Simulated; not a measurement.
# F6Cr2K2, PBE: a self-consistent calculation at fixed positions

Program: an electronic-structure code (development build), plane waves with its own PAW datasets. The cell is strained, with displaced atoms. It was generated, and needn't be a real material.

## Input

Lengths are in Å, energies in eV and positions fractional. Keys for the starting density, mixing and convergence are left out.

```yaml
crystal:
  lattice:
    - [-3.030725, 3.033625, 3.99582]
    - [3.032295, -3.041477, 4.002928]
    - [3.023179, 3.033931, -4.001744]
  atoms:
    - { symbol: F, position: [0.743761, 0.23824, 0.490358] }
    - { symbol: F, position: [0.252531, 0.735407, 0.494814] }
    - { symbol: Cr, position: [0.52659, 0.007436, 0.518345] }
    - { symbol: Cr, position: [0.020967, 0.516336, 0.512517] }
    - { symbol: K, position: [0.243744, 0.258524, 0.002863] }
    - { symbol: K, position: [0.748096, 0.746047, 0.992935] }
    - { symbol: F, position: [0.74085, 0.245856, 0.981187] }
    - { symbol: F, position: [0.239382, 0.261209, 0.506221] }
    - { symbol: F, position: [0.266687, 0.771648, 0.033081] }
    - { symbol: F, position: [0.764854, 0.732145, 0.499206] }
kpoints:
  mp_grid: { grid: [4, 4, 4], shift: [0.5, 0.5, 0.0] }
magnetization:
  spin_polarized: false
scf:
  occupations: { method: fermi_dirac }
  lower_state_search: "off"
hamiltonian:
  pseudopotentials: { kind: paw }
  xc: pbe
basis:
  ecutwfc: 420
```

## Result

- Free energy: -14684.9884 eV per cell, -1468.4988 eV per atom (its zero depends on the PAW datasets)
- Energy extrapolated to zero smearing: -14684.7429 eV per cell
- Valence electrons: 88
- k-points at the start of the run: 32
- Spin: not polarised

Electrons near each atom are the smooth valence density's integral over a sphere (radii in Å: F 0.96, Cr 1.40, K 1.40). The spheres may overlap, only waves up to 11 Å⁻¹ are summed, and the values aren't ionic charges.

| Atom | Electrons |
|---|---|
| F 1 | 6.73 |
| F 2 | 6.74 |
| Cr 3 | 13.47 |
| Cr 4 | 13.49 |
| K 5 | 7.81 |
| K 6 | 7.81 |
| F 7 | 6.70 |
| F 8 | 6.69 |
| F 9 | 6.69 |
| F 10 | 6.70 |

Long-wave Fourier components of the smooth valence density, as its integral over the cell times exp(-iG·r), in electrons:

| h k l | d, Å | Re | Im |
|---|---|---|---|
| 0 1 -1 | 4.839 | 0.04 | -0.98 |
| 1 0 0 | 4.830 | -0.12 | 0.41 |
| 0 1 0 | 4.829 | -0.73 | 0.55 |
| 1 0 -1 | 4.827 | 0.53 | 0.02 |
| 1 -1 0 | 4.292 | -21.9 | 2.27 |
| 0 0 1 | 4.281 | -21.9 | 1.40 |
| 1 1 -1 | 3.999 | 21.4 | -3.43 |
| 1 -1 1 | 3.034 | 17.9 | -2.26 |
| 1 -1 -1 | 3.028 | 18.2 | -1.25 |
| 0 2 -1 | 2.928 | -17.6 | 4.02 |
| 1 1 -2 | 2.924 | -17.6 | 0.39 |
| 2 0 -1 | 2.923 | -17.2 | 3.02 |
| 1 1 0 | 2.921 | -17.2 | 4.11 |
| 1 -2 1 | 2.572 | 1.95 | -1.67 |

This state isn't known to be the ground state.
